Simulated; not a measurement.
# Zn4, r2SCAN: a self-consistent calculation at fixed positions

Program: an electronic-structure code (development build), plane waves with its own PAW datasets. The cell is strained, with displaced atoms. It was generated, and needn't be a real material.

## Input

Lengths are in Å, energies in eV and positions fractional. Keys for the starting density, mixing and convergence are left out.

```yaml
crystal:
  lattice:
    - [4.100258, 2.369952, 0.000812]
    - [-1.354711, 2.349095, 0.004241]
    - [2.724302, 0.017681, 5.076162]
  atoms:
    - { symbol: Zn, position: [0.038945, 0.636303, 0.260953] }
    - { symbol: Zn, position: [0.530963, 0.134882, 0.256817] }
    - { symbol: Zn, position: [0.462907, 0.892953, 0.747559] }
    - { symbol: Zn, position: [0.948486, 0.349399, 0.74063] }
kpoints:
  mp_grid: { grid: [4, 7, 4], shift: [0.0, 0.0, 0.0] }
magnetization:
  spin_polarized: false
scf:
  occupations: { method: tetrahedron }
  lower_state_search: "off"
hamiltonian:
  pseudopotentials: { kind: paw }
  xc: r2scan
basis:
  ecutwfc: 500
```

## Result

- Free energy: -13302.4740 eV per cell, -3325.6185 eV per atom (its zero depends on the PAW datasets)
- Valence electrons: 48
- k-points at the start of the run: 58
- Spin: not polarised

Electrons near each atom are the smooth valence density's integral over a sphere (radii in Å: Zn 1.40). The spheres may overlap, only waves up to 11 Å⁻¹ are summed, and the values aren't ionic charges.

| Atom | Electrons |
|---|---|
| Zn 1 | 11.21 |
| Zn 2 | 11.21 |
| Zn 3 | 11.22 |
| Zn 4 | 11.22 |

Long-wave Fourier components of the smooth valence density, as its integral over the cell times exp(-iG·r), in electrons:

| h k l | d, Å | Re | Im |
|---|---|---|---|
| 0 0 1 | 5.078 | -1.94 | 0.02 |
| 1 0 1 | 4.293 | -1.99 | -0.21 |
| 1 0 0 | 4.292 | -0.36 | 0.38 |
| 1 0 2 | 2.755 | 0.77 | -0.57 |
| 1 0 -1 | 2.754 | 0.57 | 0.06 |
| 0 1 0 | 2.622 | 1.59 | -1.42 |
| 0 1 -1 | 2.618 | -1.19 | -1.35 |
| 0 0 2 | 2.539 | -30.4 | 0.57 |
| 2 0 1 | 2.368 | -14.9 | -0.79 |
| 1 1 0 | 2.354 | -13.5 | 0.10 |
| 1 -1 1 | 2.352 | -14.7 | -0.58 |
| 2 0 2 | 2.146 | -22.2 | -0.84 |
| 2 0 0 | 2.146 | 23.5 | 1.36 |
| 1 1 1 | 2.138 | 23.9 | 0.09 |

This state isn't known to be the ground state.
